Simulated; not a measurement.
# Ru2Y2In4, r2SCAN: a self-consistent calculation at fixed positions

Program: an electronic-structure code (development build), plane waves with its own PAW datasets. The cell is a known structure type with other elements put in, then strained and with its atoms displaced. It was generated, and needn't be a real material.

## Input

Lengths are in Å, energies in eV and positions fractional. Keys for the starting density, mixing and convergence are left out.

```yaml
crystal:
  lattice:
    - [4.448909, -0.039934, 0.117844]
    - [2.272669, -5.348587, 0.048592]
    - [-0.199356, -0.014474, -7.61871]
  atoms:
    - { symbol: Ru, position: [0.806175, 0.411015, 0.737097] }
    - { symbol: Ru, position: [0.232367, 0.565077, 0.242384] }
    - { symbol: "Y", position: [0.101124, 0.860533, 0.695227] }
    - { symbol: "Y", position: [0.906948, 0.126929, 0.212352] }
    - { symbol: In, position: [0.371823, 0.264528, 0.966369] }
    - { symbol: In, position: [0.666772, 0.716473, 0.431794] }
    - { symbol: In, position: [0.694542, 0.730357, 0.047792] }
    - { symbol: In, position: [0.306761, 0.336014, 0.575842] }
kpoints:
  mp_grid: { grid: [5, 4, 3], shift: [0.5, 0.0, 0.0] }
magnetization:
  spin_polarized: false
scf:
  occupations: { method: fermi_dirac, width: 0.0182 }
  lower_state_search: "off"
hamiltonian:
  pseudopotentials: { kind: paw }
  xc: r2scan
basis:
  ecutwfc: 500
```

## Result

- Free energy: -41949.7892 eV per cell, -5243.7236 eV per atom (its zero depends on the PAW datasets)
- Energy extrapolated to zero smearing: -41949.7850 eV per cell
- Valence electrons: 106
- k-points at the start of the run: 31
- Spin: not polarised

Electrons near each atom are the smooth valence density's integral over a sphere (radii in Å: Ru 1.40, Y 1.40, In 1.40). The spheres may overlap, only waves up to 11 Å⁻¹ are summed, and the values aren't ionic charges.

| Atom | Electrons |
|---|---|
| Ru 1 | 15.20 |
| Ru 2 | 15.20 |
| Y 3 | 8.80 |
| Y 4 | 8.83 |
| In 5 | 11.67 |
| In 6 | 11.64 |
| In 7 | 11.61 |
| In 8 | 11.73 |

Long-wave Fourier components of the smooth valence density, as its integral over the cell times exp(-iG·r), in electrons:

| h k l | d, Å | Re | Im |
|---|---|---|---|
| 0 0 1 | 7.611 | 0.12 | -0.84 |
| 0 1 0 | 5.328 | -23.0 | -0.13 |
| 0 1 1 | 4.374 | 18.3 | -4.90 |
| 0 1 -1 | 4.355 | -9.77 | -2.95 |
| 1 1 0 | 4.128 | -7.91 | 3.87 |
| 1 0 0 | 4.075 | -0.82 | 0.46 |
| 0 0 2 | 3.805 | -7.11 | -12.3 |
| 1 1 -1 | 3.703 | -14.1 | 2.52 |
| 1 0 -1 | 3.670 | 1.37 | 0.45 |
| 1 1 1 | 3.559 | 8.03 | 2.57 |
| 1 0 1 | 3.520 | -6.98 | 5.03 |
| 0 1 2 | 3.103 | 3.41 | 2.65 |
| 0 1 -2 | 3.090 | 9.96 | 1.26 |
| 1 1 -2 | 2.866 | -32.3 | 7.07 |

This state isn't known to be the ground state.
